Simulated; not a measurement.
# ClLuO4Bi2, PBE: a self-consistent calculation at fixed positions

Program: an electronic-structure code (development build), plane waves with its own PAW datasets. The cell is strained, with displaced atoms. It was generated, and needn't be a real material.

## Input

Lengths are in Å, energies in eV and positions fractional. Keys for the starting density, mixing and convergence are left out.

```yaml
crystal:
  lattice:
    - [3.864698, 0.014532, -0.179918]
    - [0.014532, 3.942431, -0.060435]
    - [-0.416759, -0.139991, 9.23206]
  atoms:
    - { symbol: Cl, position: [0.905275, 0.054754, 0.497284] }
    - { symbol: Lu, position: [0.000287, 0.958397, 0.988399] }
    - { symbol: O, position: [0.478699, 0.988686, 0.846976] }
    - { symbol: O, position: [0.037857, 0.519584, 0.811527] }
    - { symbol: O, position: [0.569214, 0.97228, 0.145384] }
    - { symbol: O, position: [0.994816, 0.482242, 0.137465] }
    - { symbol: Bi, position: [0.465148, 0.480822, 0.731687] }
    - { symbol: Bi, position: [0.49969, 0.51042, 0.28454] }
kpoints:
  mp_grid: { grid: [5, 5, 2], shift: [0.0, 0.5, 0.0] }
magnetization:
  spin_polarized: false
scf:
  occupations: { method: fermi_dirac }
  lower_state_search: "off"
hamiltonian:
  pseudopotentials: { kind: paw }
  xc: pbe
basis:
  ecutwfc: 420
```

## Result

- Free energy: -42878.7874 eV per cell, -5359.8484 eV per atom (its zero depends on the PAW datasets)
- Energy extrapolated to zero smearing: -42878.7874 eV per cell
- Valence electrons: 86
- k-points at the start of the run: 26
- Spin: not polarised

Electrons near each atom are the smooth valence density's integral over a sphere (radii in Å: Cl 1.28, Lu 1.40, O 0.95, Bi 1.40). The spheres may overlap, only waves up to 11 Å⁻¹ are summed, and the values aren't ionic charges.

| Atom | Electrons |
|---|---|
| Cl 1 | 6.19 |
| Lu 2 | 22.83 |
| O 3 | 5.71 |
| O 4 | 5.83 |
| O 5 | 5.61 |
| O 6 | 5.61 |
| Bi 7 | 13.09 |
| Bi 8 | 12.57 |

Long-wave Fourier components of the smooth valence density, as its integral over the cell times exp(-iG·r), in electrons:

| h k l | d, Å | Re | Im |
|---|---|---|---|
| 0 0 1 | 9.200 | 25.5 | 2.97 |
| 0 0 2 | 4.600 | -2.66 | 3.41 |
| 0 1 0 | 3.941 | 3.81 | 4.22 |
| 1 0 0 | 3.853 | 4.47 | 0.96 |
| 1 0 -1 | 3.675 | 12.4 | -3.40 |
| 0 1 -1 | 3.663 | 17.3 | 6.57 |
| 0 1 1 | 3.584 | 18.6 | 7.42 |
| 1 0 1 | 3.443 | 22.7 | -0.11 |
| 1 0 -2 | 3.096 | 31.1 | 4.74 |
| 0 0 3 | 3.067 | 4.16 | -2.50 |
| 0 1 -2 | 3.038 | 37.5 | 0.71 |
| 0 1 2 | 2.949 | 33.7 | 5.32 |
| 1 0 2 | 2.829 | 34.3 | 3.29 |
| 1 1 0 | 2.762 | 16.2 | 8.06 |

This state isn't known to be the ground state.
